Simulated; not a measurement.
# Au3Zr, revPBE: a self-consistent calculation at fixed positions

Program: an electronic-structure code (development build), plane waves with its own PAW datasets. The cell is a known structure type with other elements put in, then strained and with its atoms displaced. It was generated, and needn't be a real material.

## Input

Lengths are in Å, energies in eV and positions fractional. Keys for the starting density, mixing and convergence are left out.

```yaml
crystal:
  lattice:
    - [4.051923, 0.054556, -0.036462]
    - [0.054556, 4.121865, 0.000836]
    - [-0.036462, 0.000836, 4.088718]
  atoms:
    - { symbol: Au, position: [0.997374, 0.523897, 0.462427] }
    - { symbol: Au, position: [0.489347, 0.996255, 0.484218] }
    - { symbol: Au, position: [0.51139, 0.511456, 0.973514] }
    - { symbol: Zr, position: [0.989255, 0.98478, 0.984259] }
kpoints:
  mp_grid: { grid: [5, 5, 5], shift: [0.0, 0.5, 0.5] }
magnetization:
  spin_polarized: false
scf:
  occupations: { method: methfessel_paxton, width: 0.2666 }
  lower_state_search: "off"
hamiltonian:
  pseudopotentials: { kind: paw }
  xc: revpbe
basis:
  ecutwfc: 420
```

## Result

- Free energy: -43667.0442 eV per cell, -10916.7610 eV per atom (its zero depends on the PAW datasets)
- Energy extrapolated to zero smearing: -43667.0443 eV per cell
- Valence electrons: 69
- k-points at the start of the run: 63
- Spin: not polarised

Electrons near each atom are the smooth valence density's integral over a sphere (radii in Å: Au 1.40, Zr 1.40). The spheres may overlap, only waves up to 11 Å⁻¹ are summed, and the values aren't ionic charges.

| Atom | Electrons |
|---|---|
| Au 1 | 18.06 |
| Au 2 | 18.05 |
| Au 3 | 18.05 |
| Zr 4 | 10.09 |

Long-wave Fourier components of the smooth valence density, as its integral over the cell times exp(-iG·r), in electrons:

| h k l | d, Å | Re | Im |
|---|---|---|---|
| 0 1 0 | 4.121 | -6.46 | 4.34 |
| 0 0 1 | 4.088 | -6.37 | -1.66 |
| 1 0 0 | 4.050 | -6.55 | 0.84 |
| 1 1 0 | 2.928 | -5.80 | -0.19 |
| 1 0 -1 | 2.904 | -5.13 | 4.65 |
| 0 1 1 | 2.903 | -5.74 | -0.37 |
| 0 1 -1 | 2.901 | -6.20 | -0.75 |
| 1 0 1 | 2.852 | -5.48 | -1.09 |
| 1 -1 0 | 2.851 | -5.49 | -2.53 |
| 1 1 -1 | 2.394 | 30.7 | -5.92 |
| 1 1 1 | 2.367 | 31.0 | 3.91 |
| 1 -1 -1 | 2.353 | 30.9 | -3.12 |
| 1 -1 1 | 2.324 | 29.6 | 6.47 |
| 0 2 0 | 2.060 | 25.0 | -2.28 |

This state isn't known to be the ground state.
